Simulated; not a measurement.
# Ga6Nb2, PBEsol: a self-consistent calculation at fixed positions

Program: an electronic-structure code (development build), plane waves with its own PAW datasets. The cell is a crystal's, with a point defect. It was generated, and needn't be a real material.

## Input

Lengths are in Å, energies in eV and positions fractional. Keys for the starting density, mixing and convergence are left out.

```yaml
crystal:
  lattice:
    - [4.093474, 0.044294, -4.03141]
    - [0.017863, 4.148128, -0.026431]
    - [4.022987, -0.008568, 3.960924]
  atoms:
    - { symbol: Ga, position: [0.993888, 0.012004, 0.020773] }
    - { symbol: Nb, position: [0.507734, 0.992888, 0.492946] }
    - { symbol: Nb, position: [0.250572, 0.486753, 0.759156] }
    - { symbol: Ga, position: [0.741736, 0.484971, 0.248219] }
    - { symbol: Ga, position: [0.993202, 0.995817, 0.506234] }
    - { symbol: Ga, position: [0.524524, 0.009599, 0.999765] }
    - { symbol: Ga, position: [0.260466, 0.494619, 0.243471] }
    - { symbol: Ga, position: [0.752167, 0.500939, 0.737357] }
kpoints:
  mp_grid: { grid: [3, 4, 3], shift: [0.5, 0.0, 0.5] }
magnetization:
  spin_polarized: false
scf:
  occupations: { method: fermi_dirac }
  lower_state_search: "off"
hamiltonian:
  pseudopotentials: { kind: paw }
  xc: pbesol
basis:
  ecutwfc: 420
```

## Result

- Free energy: -31450.8367 eV per cell, -3931.3546 eV per atom (its zero depends on the PAW datasets)
- Energy extrapolated to zero smearing: -31450.7630 eV per cell
- Valence electrons: 104
- k-points at the start of the run: 19
- Spin: not polarised

Electrons near each atom are the smooth valence density's integral over a sphere (radii in Å: Ga 1.40, Nb 1.40). The spheres may overlap, only waves up to 11 Å⁻¹ are summed, and the values aren't ionic charges.

| Atom | Electrons |
|---|---|
| Ga 1 | 12.02 |
| Nb 2 | 11.30 |
| Nb 3 | 11.24 |
| Ga 4 | 12.06 |
| Ga 5 | 12.09 |
| Ga 6 | 12.14 |
| Ga 7 | 12.10 |
| Ga 8 | 12.10 |

Long-wave Fourier components of the smooth valence density, as its integral over the cell times exp(-iG·r), in electrons:

| h k l | d, Å | Re | Im |
|---|---|---|---|
| 1 0 0 | 5.744 | -0.27 | 4.08 |
| 0 0 1 | 5.645 | 1.09 | -2.41 |
| 0 1 0 | 4.148 | 0.04 | -2.80 |
| 1 0 1 | 4.058 | -3.06 | 0.23 |
| 1 0 -1 | 3.995 | -0.10 | -1.30 |
| 1 1 0 | 3.387 | 3.04 | 0.53 |
| 0 1 -1 | 3.348 | 2.44 | -2.77 |
| 1 -1 0 | 3.339 | 3.16 | 0.80 |
| 0 1 1 | 3.337 | 0.99 | -1.13 |
| 1 1 1 | 2.913 | 0.18 | -0.55 |
| 1 1 -1 | 2.896 | -4.74 | 5.10 |
| 1 -1 1 | 2.888 | 0.07 | 1.89 |
| 2 0 0 | 2.872 | -0.39 | -1.29 |
| 1 -1 -1 | 2.859 | -5.12 | 2.95 |

This state isn't known to be the ground state.
